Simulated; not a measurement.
# SeZn, PBE: a self-consistent calculation at fixed positions

Program: an electronic-structure code (development build), plane waves with its own PAW datasets. The cell is a known structure type with other elements put in, at an estimated volume. It was generated, and needn't be a real material.

## Input

Lengths are in Å, energies in eV and positions fractional. Keys for the starting density, mixing and convergence are left out.

```yaml
crystal:
  lattice:
    - [0.0, 2.84285, 2.84285]
    - [2.84285, 0.0, 2.84285]
    - [2.84285, 2.84285, 0.0]
  atoms:
    - { symbol: Se, position: [0.0, 0.0, 0.0] }
    - { symbol: Zn, position: [0.25, 0.25, 0.25] }
kpoints:
  mp_grid: { grid: [6, 6, 6], shift: [0.0, 0.0, 0.0] }
magnetization:
  spin_polarized: false
scf:
  occupations: { method: tetrahedron }
  lower_state_search: "off"
hamiltonian:
  pseudopotentials: { kind: paw }
  xc: pbe
basis:
  ecutwfc: 420
```

## Result

- Free energy: -8789.5260 eV per cell, -4394.7630 eV per atom (its zero depends on the PAW datasets)
- Valence electrons: 28
- k-points at the start of the run: 16
- Spin: not polarised

Electrons near each atom are the smooth valence density's integral over a sphere (radii in Å: Se 1.40, Zn 1.40). The spheres may overlap, only waves up to 11 Å⁻¹ are summed, and the values aren't ionic charges.

| Atom | Electrons |
|---|---|
| Se 1 | 15.17 |
| Zn 2 | 11.34 |

Long-wave Fourier components of the smooth valence density, as its integral over the cell times exp(-iG·r), in electrons:

| h k l | d, Å | Re | Im |
|---|---|---|---|
| 0 0 1 | 3.283 | 11.5 | -8.80 |
| 0 1 0 | 3.283 | 11.5 | -8.80 |
| 1 0 0 | 3.283 | 11.5 | -8.80 |
| 1 1 1 | 3.283 | 11.5 | 8.80 |
| 0 1 1 | 2.843 | 2.34 | 0.00 |
| 1 0 1 | 2.843 | 2.34 | 0.00 |
| 1 1 0 | 2.843 | 2.34 | 0.00 |
| 1 2 1 | 2.010 | 14.2 | 0.00 |
| 2 1 1 | 2.010 | 14.2 | 0.00 |
| 0 1 -1 | 2.010 | 14.2 | 0.00 |
| 1 0 -1 | 2.010 | 14.2 | 0.00 |
| 1 1 2 | 2.010 | 14.2 | 0.00 |
| 1 -1 0 | 2.010 | 14.2 | 0.00 |
| 0 1 2 | 1.714 | 6.55 | 5.55 |

This state isn't known to be the ground state.
